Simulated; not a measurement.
# Ba2Zr2F12, r2SCAN: a self-consistent calculation at fixed positions

Program: an electronic-structure code (development build), plane waves with its own PAW datasets. The cell is a known structure type with other elements put in, at an estimated volume, with no exact symmetry. It was generated, and needn't be a real material.

## Input

Lengths are in Å, energies in eV and positions fractional. Keys for the starting density, mixing and convergence are left out.

```yaml
crystal:
  lattice:
    - [3.94231779, 5.83855439, -0.01214768]
    - [3.97139778, -5.85822149, 0.0415767]
    - [-0.0211157, 0.0260698, -5.65226474]
  atoms:
    - { symbol: Ba, position: [0.2458, 0.745645, 0.582834] }
    - { symbol: Ba, position: [0.742814, 0.244411, 0.435905] }
    - { symbol: Zr, position: [0.253101, 0.230119, 0.004042] }
    - { symbol: Zr, position: [0.725931, 0.768371, 0.989886] }
    - { symbol: F, position: [0.413324, 0.58224, 0.853519] }
    - { symbol: F, position: [0.015608, 0.903663, 0.863983] }
    - { symbol: F, position: [0.561614, 0.44074, 0.147099] }
    - { symbol: F, position: [0.944492, 0.077418, 0.157814] }
    - { symbol: F, position: [0.706851, 0.963006, 0.721545] }
    - { symbol: F, position: [0.812213, 0.589304, 0.758682] }
    - { symbol: F, position: [0.918976, 0.697419, 0.225995] }
    - { symbol: F, position: [0.550364, 0.811637, 0.209835] }
    - { symbol: F, position: [0.335728, 0.080465, 0.231561] }
    - { symbol: F, position: [0.188926, 0.446345, 0.226976] }
    - { symbol: F, position: [0.071432, 0.336317, 0.707174] }
    - { symbol: F, position: [0.406723, 0.192058, 0.753401] }
kpoints:
  mp_grid: { grid: [3, 3, 3], shift: [0.5, 0.0, 0.5] }
magnetization:
  spin_polarized: false
scf:
  occupations: { method: fermi_dirac }
  lower_state_search: "off"
hamiltonian:
  pseudopotentials: { kind: paw }
  xc: r2scan
basis:
  ecutwfc: 500
```

## Result

- Free energy: -30065.1034 eV per cell, -1879.0690 eV per atom (its zero depends on the PAW datasets)
- Energy extrapolated to zero smearing: -30065.1034 eV per cell
- Valence electrons: 128
- k-points at the start of the run: 14
- Spin: not polarised

Electrons near each atom are the smooth valence density's integral over a sphere (radii in Å: Ba 1.40, Zr 1.40, F 0.96). The spheres may overlap, only waves up to 11 Å⁻¹ are summed, and the values aren't ionic charges.

| Atom | Electrons |
|---|---|
| Ba 1 | 7.28 |
| Ba 2 | 7.30 |
| Zr 3 | 10.27 |
| Zr 4 | 10.39 |
| F 5 | 6.76 |
| F 6 | 6.80 |
| F 7 | 6.75 |
| F 8 | 6.76 |
| F 9 | 6.76 |
| F 10 | 6.76 |
| F 11 | 6.73 |
| F 12 | 6.83 |
| F 13 | 6.79 |
| F 14 | 6.72 |
| F 15 | 6.71 |
| F 16 | 6.81 |

Long-wave Fourier components of the smooth valence density, as its integral over the cell times exp(-iG·r), in electrons:

| h k l | d, Å | Re | Im |
|---|---|---|---|
| 0 1 0 | 6.569 | 1.14 | 1.82 |
| 1 0 0 | 6.539 | -0.75 | 0.11 |
| 1 -1 0 | 5.848 | 23.6 | 3.30 |
| 0 0 1 | 5.652 | 23.8 | 0.54 |
| 0 1 -1 | 4.309 | 3.26 | 5.14 |
| 1 0 -1 | 4.278 | -1.54 | -3.24 |
| 1 0 1 | 4.274 | -3.52 | 1.69 |
| 0 1 1 | 4.261 | -1.34 | 3.95 |
| 1 -1 1 | 4.083 | 33.2 | -0.90 |
| 1 -1 -1 | 4.046 | 35.1 | -0.98 |
| 1 1 0 | 3.957 | -16.9 | 4.91 |
| 1 -2 0 | 3.504 | 3.40 | -1.91 |
| 2 -1 0 | 3.490 | 1.25 | 2.15 |
| 0 2 0 | 3.285 | -8.20 | -3.11 |

This state isn't known to be the ground state.
